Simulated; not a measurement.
# C4Cl12F11Si4, RPBE: a self-consistent calculation at fixed positions

Program: an electronic-structure code (development build), plane waves with its own PAW datasets. The cell is a crystal's, with a point defect. It was generated, and needn't be a real material.

## Input

Lengths are in Å, energies in eV and positions fractional. Keys for the starting density, mixing and convergence are left out.

```yaml
crystal:
  lattice:
    - [5.844546, 4.694531, 0.063336]
    - [5.592106, -4.665417, 6.330967]
    - [6.175689, -4.821314, -6.43573]
  atoms:
    - { symbol: C, position: [0.351759, 0.562772, 0.794951] }
    - { symbol: C, position: [0.356215, 0.059121, 0.296801] }
    - { symbol: C, position: [0.64668, 0.94113, 0.702445] }
    - { symbol: C, position: [0.647023, 0.438863, 0.203632] }
    - { symbol: Cl, position: [0.299506, 0.878673, 0.072829] }
    - { symbol: Cl, position: [0.297854, 0.377141, 0.570182] }
    - { symbol: Cl, position: [0.052254, 0.946338, 0.7539] }
    - { symbol: Cl, position: [0.047663, 0.446382, 0.251716] }
    - { symbol: Cl, position: [0.700624, 0.620476, 0.427672] }
    - { symbol: Cl, position: [0.702868, 0.122639, 0.929091] }
    - { symbol: Cl, position: [0.949284, 0.552341, 0.747858] }
    - { symbol: Cl, position: [0.948399, 0.054436, 0.247635] }
    - { symbol: F, position: [0.3741, 0.667571, 0.695722] }
    - { symbol: F, position: [0.36781, 0.172461, 0.200725] }
    - { symbol: F, position: [0.631506, 0.82685, 0.803273] }
    - { symbol: F, position: [0.628555, 0.330135, 0.304603] }
    - { symbol: Cl, position: [0.170483, 0.767336, 0.406892] }
    - { symbol: Cl, position: [0.172624, 0.270583, 0.906093] }
    - { symbol: Cl, position: [0.82689, 0.733517, 0.09551] }
    - { symbol: Cl, position: [0.824692, 0.230098, 0.594733] }
    - { symbol: Si, position: [0.195883, 0.933276, 0.257717] }
    - { symbol: Si, position: [0.194117, 0.441113, 0.756189] }
    - { symbol: Si, position: [0.806351, 0.564154, 0.243115] }
    - { symbol: Si, position: [0.806165, 0.061885, 0.745679] }
    - { symbol: F, position: [0.518862, 0.987622, 0.306222] }
    - { symbol: F, position: [0.709108, 0.898594, 0.582301] }
    - { symbol: F, position: [0.709607, 0.395752, 0.08159] }
    - { symbol: F, position: [0.483351, 0.514035, 0.198526] }
    - { symbol: F, position: [0.472491, 0.013408, 0.698045] }
    - { symbol: F, position: [0.292261, 0.599187, 0.918232] }
    - { symbol: F, position: [0.289483, 0.100602, 0.420343] }
kpoints:
  mp_grid: { grid: [3, 2, 2], shift: [0.0, 0.0, 0.5] }
magnetization:
  spin_polarized: false
scf:
  occupations: { method: fermi_dirac }
  lower_state_search: "off"
hamiltonian:
  pseudopotentials: { kind: paw }
  xc: rpbe
basis:
  ecutwfc: 420
```

## Result

- Free energy: -25489.2180 eV per cell, -822.2328 eV per atom (its zero depends on the PAW datasets)
- Energy extrapolated to zero smearing: -25489.1502 eV per cell
- Valence electrons: 193
- k-points at the start of the run: 6
- Spin: not polarised

Electrons near each atom are the smooth valence density's integral over a sphere (radii in Å: C 1.06, Cl 1.28, F 0.96, Si 1.40). The spheres may overlap, only waves up to 11 Å⁻¹ are summed, and the values aren't ionic charges.

| Atom | Electrons |
|---|---|
| C 1 | 5.02 |
| C 2 | 5.62 |
| C 3 | 5.35 |
| C 4 | 5.60 |
| Cl 5 | 6.31 |
| Cl 6 | 6.29 |
| Cl 7 | 6.33 |
| Cl 8 | 6.34 |
| Cl 9 | 6.31 |
| Cl 10 | 6.31 |
| Cl 11 | 6.34 |
| Cl 12 | 6.31 |
| F 13 | 6.86 |
| F 14 | 6.86 |
| F 15 | 6.82 |
| F 16 | 6.86 |
| Cl 17 | 6.31 |
| Cl 18 | 6.30 |
| Cl 19 | 6.31 |
| Cl 20 | 6.30 |
| Si 21 | 4.42 |
| Si 22 | 4.43 |
| Si 23 | 4.51 |
| Si 24 | 4.45 |
| F 25 | 6.89 |
| F 26 | 6.86 |
| F 27 | 6.84 |
| F 28 | 6.88 |
| F 29 | 6.81 |
| F 30 | 6.83 |
| F 31 | 6.84 |

Long-wave Fourier components of the smooth valence density, as the integral over the cell of the density times exp(-iG·r), in electrons:

| h k l | d, Å | Re | Im |
|---|---|---|---|
| 0 0 1 | 9.885 | -2.67 | -6.48 |
| 0 1 0 | 9.435 | 6.45 | 0.37 |
| 0 1 1 | 7.375 | -26.7 | 6.39 |
| 1 0 0 | 7.323 | -21.5 | -0.84 |
| 0 1 -1 | 6.382 | 4.34 | -5.90 |
| 1 0 1 | 6.357 | 3.80 | 6.16 |
| 1 1 0 | 6.187 | -6.35 | -0.04 |
| 1 1 1 | 5.858 | -9.46 | -5.97 |
| 1 0 -1 | 5.503 | 1.39 | -5.79 |
| 1 -1 0 | 5.452 | -5.88 | 1.12 |
| 0 0 2 | 4.942 | -40.9 | -3.31 |
| 1 -1 1 | 4.833 | -49.1 | -4.56 |
| 1 1 -1 | 4.790 | 28.2 | 5.99 |
| 1 -1 -1 | 4.718 | 47.3 | 6.50 |

This state isn't known to be the ground state.
